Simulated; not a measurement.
# Sn3GaO7, r2SCAN: a self-consistent calculation at fixed positions

Program: an electronic-structure code (development build), plane waves with its own PAW datasets. The cell is a known structure type with other elements put in, then strained and with its atoms displaced. It was generated, and needn't be a real material.

## Input

Lengths are in Å, energies in eV and positions fractional. Keys for the starting density, mixing and convergence are left out.

```yaml
crystal:
  lattice:
    - [4.278098, 2.527278, 2.354233]
    - [-4.157531, 2.343241, 2.329067]
    - [-0.099097, -4.919575, 2.391435]
  atoms:
    - { symbol: Sn, position: [0.544738, 0.185131, 0.542979] }
    - { symbol: Sn, position: [0.53687, 0.476682, 0.112894] }
    - { symbol: Sn, position: [0.116962, 0.489067, 0.515019] }
    - { symbol: Ga, position: [0.017533, 0.002774, 0.00822] }
    - { symbol: O, position: [0.220757, 0.218854, 0.230539] }
    - { symbol: O, position: [0.380668, 0.749232, 0.383176] }
    - { symbol: O, position: [0.420886, 0.371612, 0.777949] }
    - { symbol: O, position: [0.761072, 0.366921, 0.381517] }
    - { symbol: O, position: [0.806847, 0.135445, 0.811522] }
    - { symbol: O, position: [0.882973, 0.866766, 0.201845] }
    - { symbol: O, position: [0.17372, 0.822333, 0.839706] }
kpoints:
  mp_grid: { grid: [4, 4, 4], shift: [0.0, 0.0, 0.5] }
magnetization:
  spin_polarized: false
scf:
  occupations: { method: fermi_dirac }
  lower_state_search: "off"
hamiltonian:
  pseudopotentials: { kind: paw }
  xc: r2scan
basis:
  ecutwfc: 500
```

## Result

- Free energy: -25876.7296 eV per cell, -2352.4300 eV per atom (its zero depends on the PAW datasets)
- Energy extrapolated to zero smearing: -25876.7017 eV per cell
- Valence electrons: 97
- k-points at the start of the run: 32
- Spin: not polarised

Electrons near each atom are the smooth valence density's integral over a sphere (radii in Å: Sn 1.40, Ga 1.40, O 0.95). The spheres may overlap, only waves up to 11 Å⁻¹ are summed, and the values aren't ionic charges.

| Atom | Electrons |
|---|---|
| Sn 1 | 13.19 |
| Sn 2 | 12.92 |
| Sn 3 | 12.59 |
| Ga 4 | 16.01 |
| O 5 | 6.05 |
| O 6 | 5.63 |
| O 7 | 6.07 |
| O 8 | 6.03 |
| O 9 | 5.86 |
| O 10 | 5.79 |
| O 11 | 5.76 |

Long-wave Fourier components of the smooth valence density, as its integral over the cell times exp(-iG·r), in electrons:

| h k l | d, Å | Re | Im |
|---|---|---|---|
| 0 0 1 | 5.132 | -1.92 | -6.67 |
| 1 0 0 | 5.128 | -0.89 | -5.31 |
| 0 1 0 | 5.008 | -2.79 | -15.2 |
| 1 0 -1 | 4.318 | 7.29 | 1.99 |
| 1 -1 0 | 4.215 | 8.45 | -6.26 |
| 0 1 -1 | 4.158 | 10.1 | 2.44 |
| 1 -1 -1 | 3.299 | 32.4 | 8.12 |
| 1 1 -1 | 3.243 | 33.6 | -9.83 |
| 1 -1 1 | 3.217 | 31.3 | -16.7 |
| 0 1 1 | 3.197 | 17.1 | 11.7 |
| 1 0 1 | 3.188 | 11.3 | 2.72 |
| 1 1 0 | 3.170 | 22.3 | 14.3 |
| 1 0 -2 | 2.625 | 2.41 | -6.66 |
| 2 0 -1 | 2.623 | 4.83 | 3.41 |

This state isn't known to be the ground state.
